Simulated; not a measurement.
# Ti2In2Au4, r2SCAN: a self-consistent calculation at fixed positions

Program: an electronic-structure code (development build), plane waves with its own PAW datasets. The cell is strained, with displaced atoms. It was generated, and needn't be a real material.

## Input

Lengths are in Å, energies in eV and positions fractional. Keys for the starting density, mixing and convergence are left out.

```yaml
crystal:
  lattice:
    - [-6.366582, 3.332648, 3.38022]
    - [3.129912, -0.020579, 3.294041]
    - [3.205187, 3.472294, -0.095854]
  atoms:
    - { symbol: Ti, position: [0.266777, 0.743708, 0.782293] }
    - { symbol: Ti, position: [0.761985, 0.296171, 0.214616] }
    - { symbol: In, position: [0.026082, 0.049143, 0.99233] }
    - { symbol: In, position: [0.502886, 0.461789, 0.527578] }
    - { symbol: Au, position: [0.116651, 0.328894, 0.414131] }
    - { symbol: Au, position: [0.622077, 0.826439, 0.884818] }
    - { symbol: Au, position: [0.381041, 0.090786, 0.174258] }
    - { symbol: Au, position: [0.847061, 0.624036, 0.592081] }
kpoints:
  mp_grid: { grid: [3, 5, 4], shift: [0.0, 0.5, 0.5] }
magnetization:
  spin_polarized: false
scf:
  occupations: { method: fermi_dirac }
  lower_state_search: "off"
hamiltonian:
  pseudopotentials: { kind: paw }
  xc: r2scan
basis:
  ecutwfc: 500
```

## Result

- Free energy: -68888.4814 eV per cell, -8611.0602 eV per atom (its zero depends on the PAW datasets)
- Energy extrapolated to zero smearing: -68888.4109 eV per cell
- Valence electrons: 126
- k-points at the start of the run: 30
- Spin: not polarised

Electrons near each atom are the smooth valence density's integral over a sphere (radii in Å: Ti 1.40, In 1.40, Au 1.40). The spheres may overlap, only waves up to 11 Å⁻¹ are summed, and the values aren't ionic charges.

| Atom | Electrons |
|---|---|
| Ti 1 | 10.67 |
| Ti 2 | 10.77 |
| In 3 | 11.58 |
| In 4 | 11.63 |
| Au 5 | 18.02 |
| Au 6 | 18.02 |
| Au 7 | 18.02 |
| Au 8 | 17.99 |

Long-wave Fourier components of the smooth valence density, as its integral over the cell times exp(-iG·r), in electrons:

| h k l | d, Å | Re | Im |
|---|---|---|---|
| 1 0 0 | 7.606 | -2.89 | 1.22 |
| 0 0 1 | 4.172 | -3.20 | -0.71 |
| 0 1 0 | 4.010 | -1.38 | -2.24 |
| 1 0 -1 | 3.922 | -0.77 | 1.07 |
| 1 -1 -1 | 3.851 | 2.41 | 0.01 |
| 2 0 0 | 3.803 | -0.92 | -0.94 |
| 1 -1 0 | 3.802 | 7.02 | -1.94 |
| 0 1 1 | 3.776 | -1.48 | 0.22 |
| 1 0 1 | 3.441 | -18.1 | -1.20 |
| 1 1 0 | 3.337 | -18.9 | -18.3 |
| 2 -1 -1 | 3.174 | -18.1 | -2.50 |
| 2 0 -1 | 3.055 | -6.21 | -2.66 |
| 1 1 1 | 3.050 | 5.61 | 0.02 |
| 2 -1 0 | 3.005 | 7.65 | 7.96 |

This state isn't known to be the ground state.
